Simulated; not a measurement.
# Rh3In3Gd3, PBE: a self-consistent calculation at fixed positions

Program: an electronic-structure code (development build), plane waves with its own PAW datasets. The cell matches entry 1523608 of the Crystallography Open Database, at 1.001 times its volume per atom.

## Input

Lengths are in Å, energies in eV and positions fractional. Keys for the starting density, mixing and convergence are left out.

```yaml
crystal:
  lattice:
    - [7.50074883, 0.0, 0.0]
    - [-3.75037441, 6.49584055, 0.0]
    - [0.0, 0.0, 3.93744297]
  atoms:
    - { symbol: Rh, position: [0.3333, 0.6667, 0.0], spin: 1.0 }
    - { symbol: Rh, position: [0.6667, 0.3333, 0.0], spin: 1.0 }
    - { symbol: Rh, position: [0.0, 0.0, 0.5], spin: 1.0 }
    - { symbol: In, position: [0.245, 0.0, 0.0], spin: 0.0 }
    - { symbol: In, position: [0.755, 0.755, 0.0], spin: 0.0 }
    - { symbol: In, position: [0.0, 0.245, 0.0], spin: 0.0 }
    - { symbol: Gd, position: [0.585, 0.0, 0.5], spin: 7.0 }
    - { symbol: Gd, position: [0.415, 0.415, 0.5], spin: 7.0 }
    - { symbol: Gd, position: [0.0, 0.585, 0.5], spin: 7.0 }
kpoints:
  mp_grid: { grid: [3, 3, 5], shift: [0.0, 0.0, 0.5] }
magnetization:
  spin_polarized: true
scf:
  occupations: { method: fermi_dirac, width: 0.0209 }
hamiltonian:
  pseudopotentials: { kind: paw }
  xc: pbe
basis:
  ecutwfc: 420
```

## Result

- Free energy: -64005.3115 eV per cell, -7111.7013 eV per atom (its zero depends on the PAW datasets)
- Energy extrapolated to zero smearing: -64005.3063 eV per cell
- Valence electrons: 144
- k-points at the start of the run: 12
- Spin: collinear
- Total spin moment of the cell: about 21.9 μB

Electrons near each atom are the smooth valence density's integral over a sphere (radii in Å: Rh 1.40, In 1.40, Gd 1.40). The spheres may overlap, only waves up to 11 Å⁻¹ are summed, and the values aren't ionic charges. The spin moments are the program's own, from other spheres that don't overlap.

| Atom | Electrons | Spin moment, μB |
|---|---|---|
| Rh 1 | 16.28 | 0.00 |
| Rh 2 | 16.28 | 0.00 |
| Rh 3 | 16.43 | 0.05 |
| In 4 | 11.65 | 0.01 |
| In 5 | 11.65 | 0.01 |
| In 6 | 11.65 | 0.01 |
| Gd 7 | 15.75 | 7.01 |
| Gd 8 | 15.75 | 7.01 |
| Gd 9 | 15.75 | 7.01 |

Long-wave Fourier components of the smooth valence density, as its integral over the cell times exp(-iG·r), in electrons:

| h k l | d, Å | Re | Im |
|---|---|---|---|
| 0 1 0 | 6.496 | 0.81 | 0.00 |
| 1 0 0 | 6.496 | 0.81 | 0.00 |
| 1 -1 0 | 6.496 | 0.79 | 0.00 |
| 0 0 1 | 3.937 | 2.70 | 0.00 |
| 1 1 0 | 3.750 | 14.2 | 5.90 |
| 1 -2 0 | 3.750 | 14.2 | 5.90 |
| 2 -1 0 | 3.750 | 14.2 | -5.90 |
| 0 1 1 | 3.367 | -6.52 | 0.00 |
| 0 1 -1 | 3.367 | -6.52 | 0.00 |
| 1 0 1 | 3.367 | -6.52 | 0.00 |
| 1 0 -1 | 3.367 | -6.52 | 0.00 |
| 1 -1 1 | 3.367 | -6.53 | 0.00 |
| 1 -1 -1 | 3.367 | -6.53 | 0.00 |
| 0 2 0 | 3.248 | 13.7 | 0.00 |

This state isn't known to be the ground state.
